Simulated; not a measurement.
# Zr4Cu2S8, PBE: a self-consistent calculation at fixed positions

Program: an electronic-structure code (development build), plane waves with its own PAW datasets. The cell is strained, with displaced atoms. It was generated, and needn't be a real material.

## Input

Lengths are in Å, energies in eV and positions fractional. Keys for the starting density, mixing and convergence are left out.

```yaml
crystal:
  lattice:
    - [0.060145, 5.244384, 5.062055]
    - [5.184211, -0.001676, 5.123875]
    - [5.158116, 5.28011, 0.024419]
  atoms:
    - { symbol: Zr, position: [0.616861, 0.632239, 0.615793] }
    - { symbol: Zr, position: [0.13157, 0.648084, 0.603542] }
    - { symbol: Zr, position: [0.631503, 0.622752, 0.124801] }
    - { symbol: Zr, position: [0.60599, 0.143289, 0.623448] }
    - { symbol: Cu, position: [0.007598, 0.003081, 0.993532] }
    - { symbol: Cu, position: [0.267454, 0.251846, 0.238937] }
    - { symbol: S, position: [0.369775, 0.382819, 0.365165] }
    - { symbol: S, position: [0.381018, 0.886035, 0.869414] }
    - { symbol: S, position: [0.361419, 0.371677, 0.886674] }
    - { symbol: S, position: [0.883235, 0.360205, 0.882269] }
    - { symbol: S, position: [0.878929, 0.364343, 0.38305] }
    - { symbol: S, position: [0.888856, 0.866881, 0.878807] }
    - { symbol: S, position: [0.372925, 0.889795, 0.370125] }
    - { symbol: S, position: [0.877546, 0.85992, 0.390036] }
kpoints:
  mp_grid: { grid: [3, 3, 3], shift: [0.0, 0.5, 0.5] }
magnetization:
  spin_polarized: false
scf:
  occupations: { method: fermi_dirac }
  lower_state_search: "off"
hamiltonian:
  pseudopotentials: { kind: paw }
  xc: pbe
basis:
  ecutwfc: 420
```

## Result

- Free energy: -37220.1222 eV per cell, -2658.5802 eV per atom (its zero depends on the PAW datasets)
- Energy extrapolated to zero smearing: -37220.0337 eV per cell
- Valence electrons: 134
- k-points at the start of the run: 14
- Spin: not polarised

Electrons near each atom are the smooth valence density's integral over a sphere (radii in Å: Zr 1.40, Cu 1.40, S 1.32). The spheres may overlap, only waves up to 11 Å⁻¹ are summed, and the values aren't ionic charges.

| Atom | Electrons |
|---|---|
| Zr 1 | 10.03 |
| Zr 2 | 10.11 |
| Zr 3 | 10.03 |
| Zr 4 | 10.07 |
| Cu 5 | 18.95 |
| Cu 6 | 19.13 |
| S 7 | 5.57 |
| S 8 | 5.56 |
| S 9 | 5.58 |
| S 10 | 5.48 |
| S 11 | 5.50 |
| S 12 | 5.50 |
| S 13 | 5.59 |
| S 14 | 5.55 |

Long-wave Fourier components of the smooth valence density, as its integral over the cell times exp(-iG·r), in electrons:

| h k l | d, Å | Re | Im |
|---|---|---|---|
| 0 1 0 | 5.994 | 4.61 | -4.41 |
| 1 1 1 | 5.991 | 4.06 | 4.39 |
| 0 0 1 | 5.951 | 4.06 | -4.74 |
| 1 0 0 | 5.897 | 1.88 | -6.81 |
| 1 0 1 | 5.263 | 1.23 | 0.66 |
| 0 1 1 | 5.141 | 0.48 | -0.67 |
| 1 1 0 | 5.080 | 0.48 | 0.78 |
| 1 1 2 | 3.690 | 31.5 | 0.44 |
| 0 1 -1 | 3.668 | 31.1 | -5.32 |
| 1 -1 0 | 3.665 | 31.4 | -4.16 |
| 1 2 1 | 3.644 | 31.1 | -2.20 |
| 2 1 1 | 3.642 | 31.1 | -2.64 |
| 1 0 -1 | 3.583 | 30.9 | -2.93 |
| 1 0 2 | 3.163 | 24.7 | 25.9 |

This state isn't known to be the ground state.
